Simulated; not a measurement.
# Zr4Sn2Se2, a composed functional: a self-consistent calculation at fixed positions

Program: an electronic-structure code (development build), plane waves with its own PAW datasets. The cell is a known structure type with other elements put in, at an estimated volume. It was generated, and needn't be a real material.

## Input

Lengths are in Å, energies in eV and positions fractional. Keys for the starting density, mixing and convergence are left out.

```yaml
crystal:
  lattice:
    - [1.909447, 3.307257, 0.0]
    - [-1.909447, 3.307257, 0.0]
    - [0.0, 0.0, 13.618025]
  atoms:
    - { symbol: Zr, position: [0.33333, 0.33334, 0.099] }
    - { symbol: Zr, position: [0.66666, 0.66667, 0.599] }
    - { symbol: Zr, position: [0.33333, 0.33334, 0.401] }
    - { symbol: Zr, position: [0.66667, 0.66667, 0.901] }
    - { symbol: Sn, position: [0.0, 0.0, 0.0] }
    - { symbol: Sn, position: [0.0, 0.0, 0.5] }
    - { symbol: Se, position: [0.66667, 0.66666, 0.25] }
    - { symbol: Se, position: [0.33334, 0.33333, 0.75] }
kpoints:
  mp_grid: { grid: [5, 5, 2], shift: [0.0, 0.0, 0.0] }
magnetization:
  spin_polarized: false
scf:
  occupations: { method: cold, width: 0.0865 }
  lower_state_search: "off"
hamiltonian:
  pseudopotentials: { kind: paw }
  xc:
    exchange: { pbe: { weight: 1.0, kappa: 1.191, mu: 0.1639 } }
    correlation: lyp
basis:
  ecutwfc: 420
```

## Result

- Free energy: -39433.3325 eV per cell, -4929.1666 eV per atom (its zero depends on the PAW datasets)
- Energy extrapolated to zero smearing: -39433.3307 eV per cell
- Valence electrons: 108
- k-points at the start of the run: 10
- Spin: not polarised

Electrons near each atom are the smooth valence density's integral over a sphere (radii in Å: Zr 1.40, Sn 1.40, Se 1.40). The spheres may overlap, only waves up to 11 Å⁻¹ are summed, and the values aren't ionic charges.

| Atom | Electrons |
|---|---|
| Zr 1 | 10.24 |
| Zr 2 | 10.24 |
| Zr 3 | 10.24 |
| Zr 4 | 10.24 |
| Sn 5 | 13.19 |
| Sn 6 | 13.19 |
| Se 7 | 15.05 |
| Se 8 | 15.05 |

Long-wave Fourier components of the smooth valence density, as its integral over the cell times exp(-iG·r), in electrons:

| h k l | d, Å | Re | Im |
|---|---|---|---|
| 0 0 2 | 6.809 | 8.66 | 0.00 |
| 0 0 4 | 3.405 | 20.6 | 0.00 |
| 0 1 0 | 3.307 | -6.84 | 0.00 |
| 1 1 0 | 3.307 | -6.84 | 0.00 |
| 1 0 0 | 3.307 | -6.84 | 0.00 |
| 0 1 1 | 3.214 | 6.91 | 0.00 |
| 0 1 -1 | 3.214 | -6.91 | 0.00 |
| 1 1 1 | 3.214 | -6.91 | 0.00 |
| 1 1 -1 | 3.214 | 6.91 | 0.00 |
| 1 0 1 | 3.214 | 6.91 | 0.00 |
| 1 0 -1 | 3.214 | -6.91 | 0.00 |
| 0 1 2 | 2.975 | 23.3 | 0.00 |
| 0 1 -2 | 2.975 | 23.3 | 0.00 |
| 1 0 2 | 2.975 | 23.3 | 0.00 |

This state isn't known to be the ground state.
